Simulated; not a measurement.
# OV, HSE06: a self-consistent calculation at fixed positions

Program: an electronic-structure code (development build), plane waves with its own PAW datasets. The cell matches entry 1537725 of the Crystallography Open Database, at 0.994 times its volume per atom.

## Input

Lengths are in Å, energies in eV and positions fractional. Keys for the starting density, mixing and convergence are left out.

```yaml
crystal:
  lattice:
    - [0.0, 2.031104, 2.031104]
    - [2.031104, 0.0, 2.031104]
    - [2.031104, 2.031104, 0.0]
  atoms:
    - { symbol: O, position: [0.0, 0.0, 0.0] }
    - { symbol: V, position: [0.5, 0.5, 0.5], spin: 2.0 }
kpoints:
  mp_grid: { grid: [8, 8, 8], shift: [0, 0, 0] }
magnetization:
  spin_polarized: true
scf:
  occupations: { method: fermi_dirac }
hamiltonian:
  pseudopotentials: { kind: paw }
  xc: hse06
basis:
  ecutwfc: 420
```

## Result

- Free energy: -3479.4884 eV per cell, -1739.7442 eV per atom (its zero depends on the PAW datasets)
- Energy extrapolated to zero smearing: -3479.4788 eV per cell
- Valence electrons: 19
- k-points at the start of the run: 29
- Spin: collinear
- Total spin moment of the cell: about -2.9 μB

Electrons near each atom are the smooth valence density's integral over a sphere (radii in Å: O 0.95, V 1.40). The spheres may overlap, only waves up to 11 Å⁻¹ are summed, and the values aren't ionic charges. The spin moments are the program's own, from other spheres that don't overlap.

| Atom | Electrons | Spin moment, μB |
|---|---|---|
| O 1 | 5.96 | -0.13 |
| V 2 | 13.17 | -2.10 |

Long-wave Fourier components of the smooth valence density, as its integral over the cell times exp(-iG·r), in electrons:

| h k l | d, Å | Re | Im |
|---|---|---|---|
| 0 0 1 | 2.345 | -3.24 | 0.00 |
| 0 1 0 | 2.345 | -3.24 | 0.00 |
| 1 0 0 | 2.345 | -3.24 | 0.00 |
| 1 1 1 | 2.345 | -3.24 | 0.00 |
| 0 1 1 | 2.031 | 9.08 | 0.00 |
| 1 0 1 | 2.031 | 9.08 | 0.00 |
| 1 1 0 | 2.031 | 9.08 | 0.00 |
| 0 1 -1 | 1.436 | 5.16 | 0.00 |
| 1 0 -1 | 1.436 | 5.16 | 0.00 |
| 1 1 2 | 1.436 | 5.16 | 0.00 |
| 1 2 1 | 1.436 | 5.16 | 0.00 |
| 1 -1 0 | 1.436 | 5.16 | 0.00 |
| 2 1 1 | 1.436 | 5.16 | 0.00 |
| 0 1 2 | 1.225 | -1.32 | 0.00 |

This state isn't known to be the ground state. A hybrid can settle in a wrong state on a partly filled d or f shell, so these values are doubtful.
